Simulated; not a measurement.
# PtBa2Cl6, r2SCAN: a self-consistent calculation at fixed positions

Program: an electronic-structure code (development build), plane waves with its own PAW datasets. The cell is a known structure type with other elements put in, at an estimated volume. It was generated, and needn't be a real material.

## Input

Lengths are in Å, energies in eV and positions fractional. Keys for the starting density, mixing and convergence are left out.

```yaml
crystal:
  lattice:
    - [0.0, 4.810168, 4.810168]
    - [4.810168, 0.0, 4.810168]
    - [4.810168, 4.810168, 0.0]
  atoms:
    - { symbol: Pt, position: [0.0, 0.0, 0.0] }
    - { symbol: Ba, position: [0.25, 0.25, 0.25] }
    - { symbol: Ba, position: [0.75, 0.75, 0.75] }
    - { symbol: Cl, position: [0.7437, 0.2563, 0.2563] }
    - { symbol: Cl, position: [0.2563, 0.7437, 0.2563] }
    - { symbol: Cl, position: [0.2563, 0.7437, 0.7437] }
    - { symbol: Cl, position: [0.7437, 0.2563, 0.7437] }
    - { symbol: Cl, position: [0.2563, 0.2563, 0.7437] }
    - { symbol: Cl, position: [0.7437, 0.7437, 0.2563] }
kpoints:
  mp_grid: { grid: [3, 3, 3], shift: [0.0, 0.0, 0.0] }
magnetization:
  spin_polarized: false
scf:
  occupations: { method: fermi_dirac }
  lower_state_search: "off"
hamiltonian:
  pseudopotentials: { kind: paw }
  xc: r2scan
basis:
  ecutwfc: 500
```

## Result

- Free energy: -30984.2322 eV per cell, -3442.6925 eV per atom (its zero depends on the PAW datasets)
- Energy extrapolated to zero smearing: -30984.1551 eV per cell
- Valence electrons: 80
- k-points at the start of the run: 4
- Spin: not polarised

Electrons near each atom are the smooth valence density's integral over a sphere (radii in Å: Pt 1.40, Ba 1.40, Cl 1.28). The spheres may overlap, only waves up to 11 Å⁻¹ are summed, and the values aren't ionic charges.

| Atom | Electrons |
|---|---|
| Pt 1 | 16.98 |
| Ba 2 | 7.26 |
| Ba 3 | 7.26 |
| Cl 4 | 6.26 |
| Cl 5 | 6.26 |
| Cl 6 | 6.26 |
| Cl 7 | 6.26 |
| Cl 8 | 6.26 |
| Cl 9 | 6.26 |

Long-wave Fourier components of the smooth valence density, as its integral over the cell times exp(-iG·r), in electrons:

| h k l | d, Å | Re | Im |
|---|---|---|---|
| 0 0 1 | 5.554 | 13.9 | 0.00 |
| 0 1 0 | 5.554 | 13.9 | 0.00 |
| 1 0 0 | 5.554 | 13.9 | 0.00 |
| 1 1 1 | 5.554 | 13.9 | 0.00 |
| 0 1 1 | 4.810 | 13.3 | 0.00 |
| 1 0 1 | 4.810 | 13.3 | 0.00 |
| 1 1 0 | 4.810 | 13.3 | 0.00 |
| 0 1 -1 | 3.401 | 12.1 | 0.00 |
| 1 0 -1 | 3.401 | 12.1 | 0.00 |
| 1 1 2 | 3.401 | 12.1 | 0.00 |
| 1 -1 0 | 3.401 | 12.1 | 0.00 |
| 1 2 1 | 3.401 | 12.1 | 0.00 |
| 2 1 1 | 3.401 | 12.1 | 0.00 |
| 0 1 2 | 2.901 | 10.8 | 0.00 |

This state isn't known to be the ground state.
